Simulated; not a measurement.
# CeSb, r2SCAN: a self-consistent calculation at fixed positions

Program: an electronic-structure code (development build), plane waves with its own PAW datasets. The cell is a known structure type with other elements put in, at an estimated volume. It was generated, and needn't be a real material.

## Input

Lengths are in Å, energies in eV and positions fractional. Keys for the starting density, mixing and convergence are left out.

```yaml
crystal:
  lattice:
    - [0.0, 2.978509, 2.978509]
    - [2.978509, 0.0, 2.978509]
    - [2.978509, 2.978509, 0.0]
  atoms:
    - { symbol: Ce, position: [0.0, 0.0, 0.0] }
    - { symbol: Sb, position: [0.5, 0.5, 0.5] }
kpoints:
  mp_grid: { grid: [5, 5, 5], shift: [0.0, 0.0, 0.0] }
magnetization:
  spin_polarized: false
scf:
  occupations: { method: fermi_dirac, width: 0.0436 }
  lower_state_search: standard
hamiltonian:
  pseudopotentials: { kind: paw }
  xc: r2scan
basis:
  ecutwfc: 500
```

## Result

- Free energy: -13090.7643 eV per cell, -6545.3822 eV per atom (its zero depends on the PAW datasets)
- Energy extrapolated to zero smearing: -13090.7520 eV per cell
- Valence electrons: 27
- k-points at the start of the run: 10
- Spin: not polarised

Electrons near each atom are the smooth valence density's integral over a sphere (radii in Å: Ce 1.40, Sb 1.40). The spheres may overlap, only waves up to 11 Å⁻¹ are summed, and the values aren't ionic charges.

| Atom | Electrons |
|---|---|
| Ce 1 | 9.43 |
| Sb 2 | 13.50 |

Long-wave Fourier components of the smooth valence density, as its integral over the cell times exp(-iG·r), in electrons:

| h k l | d, Å | Re | Im |
|---|---|---|---|
| 0 0 1 | 3.439 | -4.37 | 0.00 |
| 0 1 0 | 3.439 | -4.37 | 0.00 |
| 1 0 0 | 3.439 | -4.37 | 0.00 |
| 1 1 1 | 3.439 | -4.37 | 0.00 |
| 0 1 1 | 2.978 | 13.3 | 0.00 |
| 1 0 1 | 2.978 | 13.3 | 0.00 |
| 1 1 0 | 2.978 | 13.3 | 0.00 |
| 0 1 -1 | 2.106 | 8.02 | 0.00 |
| 1 0 -1 | 2.106 | 8.02 | 0.00 |
| 1 1 2 | 2.106 | 8.02 | 0.00 |
| 1 2 1 | 2.106 | 8.02 | 0.00 |
| 1 -1 0 | 2.106 | 8.02 | 0.00 |
| 2 1 1 | 2.106 | 8.02 | 0.00 |
| 0 2 1 | 1.796 | -4.25 | 0.00 |

This state isn't known to be the ground state.
